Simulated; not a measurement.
# SeCs2As6, r2SCAN: a self-consistent calculation at fixed positions

Program: an electronic-structure code (development build), plane waves with its own PAW datasets. The cell is a known structure type with other elements put in, at an estimated volume, with no exact symmetry. It was generated, and needn't be a real material.

## Input

Lengths are in Å, energies in eV and positions fractional. Keys for the starting density, mixing and convergence are left out.

```yaml
crystal:
  lattice:
    - [-0.00732626, 4.90700909, 4.89004631]
    - [4.91741333, 0.00141913, 4.88130092]
    - [4.95496307, 4.93581243, -0.03613062]
  atoms:
    - { symbol: Se, position: [0.006136, 0.993017, 0.995601] }
    - { symbol: Cs, position: [0.242078, 0.265722, 0.227945] }
    - { symbol: Cs, position: [0.751472, 0.755221, 0.739508] }
    - { symbol: As, position: [0.784639, 0.217552, 0.250008] }
    - { symbol: As, position: [0.225403, 0.754995, 0.24407] }
    - { symbol: As, position: [0.243223, 0.758193, 0.762033] }
    - { symbol: As, position: [0.761333, 0.250405, 0.769235] }
    - { symbol: As, position: [0.214274, 0.217334, 0.781] }
    - { symbol: As, position: [0.760206, 0.762828, 0.246508] }
kpoints:
  mp_grid: { grid: [3, 3, 3], shift: [0.0, 0.5, 0.0] }
magnetization:
  spin_polarized: false
scf:
  occupations: { method: fermi_dirac }
  lower_state_search: "off"
hamiltonian:
  pseudopotentials: { kind: paw }
  xc: r2scan
basis:
  ecutwfc: 500
```

## Result

- Free energy: -46029.2317 eV per cell, -5114.3591 eV per atom (its zero depends on the PAW datasets)
- Energy extrapolated to zero smearing: -46029.0998 eV per cell
- Valence electrons: 124
- k-points at the start of the run: 14
- Spin: not polarised

Electrons near each atom are the smooth valence density's integral over a sphere (radii in Å: Se 1.40, Cs 1.40, As 1.40). The spheres may overlap, only waves up to 11 Å⁻¹ are summed, and the values aren't ionic charges.

| Atom | Electrons |
|---|---|
| Se 1 | 16.05 |
| Cs 2 | 6.76 |
| Cs 3 | 6.77 |
| As 4 | 13.87 |
| As 5 | 13.93 |
| As 6 | 13.92 |
| As 7 | 13.90 |
| As 8 | 14.14 |
| As 9 | 13.88 |

Long-wave Fourier components of the smooth valence density, as its integral over the cell times exp(-iG·r), in electrons:

| h k l | d, Å | Re | Im |
|---|---|---|---|
| 0 0 1 | 5.722 | 20.4 | 0.07 |
| 1 0 0 | 5.678 | 24.5 | -0.39 |
| 1 1 1 | 5.666 | 23.8 | 0.61 |
| 0 1 0 | 5.664 | 21.0 | 1.15 |
| 0 1 1 | 4.940 | 27.4 | -2.52 |
| 1 0 1 | 4.921 | 27.4 | -4.86 |
| 1 1 0 | 4.904 | 28.3 | -2.54 |
| 1 1 2 | 3.497 | -1.76 | 4.43 |
| 1 0 -1 | 3.496 | -1.25 | -2.05 |
| 0 1 -1 | 3.483 | -1.78 | -2.31 |
| 1 -1 0 | 3.475 | -1.37 | 2.25 |
| 1 2 1 | 3.464 | -1.27 | -2.95 |
| 2 1 1 | 3.464 | -0.58 | -5.80 |
| 0 1 2 | 2.990 | 10.8 | 0.57 |

This state isn't known to be the ground state.
